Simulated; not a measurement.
# B2Br6Cl, PBEsol: a self-consistent calculation at fixed positions

Program: an electronic-structure code (development build), plane waves with its own PAW datasets. The cell is a crystal's, with a point defect. It was generated, and needn't be a real material.

## Input

Lengths are in Å, energies in eV and positions fractional. Keys for the starting density, mixing and convergence are left out.

```yaml
crystal:
  lattice:
    - [6.495033, -0.018417, 0.040605]
    - [-3.263467, 5.731487, 0.074904]
    - [0.043233, 0.117051, 6.846738]
  atoms:
    - { symbol: B, position: [0.324593, 0.661048, 0.25604] }
    - { symbol: B, position: [0.668863, 0.339871, 0.750322] }
    - { symbol: Br, position: [0.044631, 0.369425, 0.250118] }
    - { symbol: Br, position: [0.685658, 0.038803, 0.7563] }
    - { symbol: Br, position: [0.641809, 0.686809, 0.247604] }
    - { symbol: Br, position: [0.943096, 0.6343, 0.752372] }
    - { symbol: Br, position: [0.311456, 0.95627, 0.240108] }
    - { symbol: Br, position: [0.363017, 0.314101, 0.745545] }
    - { symbol: Cl, position: [0.983835, 0.066553, 0.980172] }
kpoints:
  mp_grid: { grid: [3, 3, 3], shift: [0.0, 0.0, 0.5] }
magnetization:
  spin_polarized: false
scf:
  occupations: { method: fermi_dirac, width: 0.0742 }
  lower_state_search: "off"
hamiltonian:
  pseudopotentials: { kind: paw }
  xc: pbesol
basis:
  ecutwfc: 420
```

## Result

- Free energy: -17785.7336 eV per cell, -1976.1926 eV per atom (its zero depends on the PAW datasets)
- Energy extrapolated to zero smearing: -17785.6866 eV per cell
- Valence electrons: 55
- k-points at the start of the run: 14
- Spin: not polarised

Electrons near each atom are the smooth valence density's integral over a sphere (radii in Å: B 1.15, Br 1.40, Cl 1.28). The spheres may overlap, only waves up to 11 Å⁻¹ are summed, and the values aren't ionic charges.

| Atom | Electrons |
|---|---|
| B 1 | 2.92 |
| B 2 | 2.98 |
| Br 3 | 6.22 |
| Br 4 | 6.09 |
| Br 5 | 6.13 |
| Br 6 | 6.20 |
| Br 7 | 6.11 |
| Br 8 | 6.20 |
| Cl 9 | 6.21 |

Long-wave Fourier components of the smooth valence density, as its integral over the cell times exp(-iG·r), in electrons:

| h k l | d, Å | Re | Im |
|---|---|---|---|
| 0 0 1 | 6.843 | 6.57 | 0.67 |
| 0 1 0 | 5.720 | 1.74 | -2.02 |
| 1 -1 0 | 5.662 | 2.16 | 2.42 |
| 1 0 0 | 5.633 | 2.73 | 0.97 |
| 0 1 1 | 4.463 | 12.8 | -1.23 |
| 1 0 1 | 4.410 | -2.72 | 0.95 |
| 1 -1 -1 | 4.375 | -2.81 | 1.27 |
| 1 -1 1 | 4.351 | 10.8 | 3.41 |
| 0 1 -1 | 4.317 | -2.41 | -2.36 |
| 1 0 -1 | 4.292 | 12.4 | 0.33 |
| 0 0 2 | 3.422 | -19.7 | 0.81 |
| 1 -2 0 | 3.297 | -3.43 | 3.15 |
| 1 1 0 | 3.280 | -3.16 | -1.31 |
| 2 -1 0 | 3.247 | -3.43 | 2.57 |

This state isn't known to be the ground state.
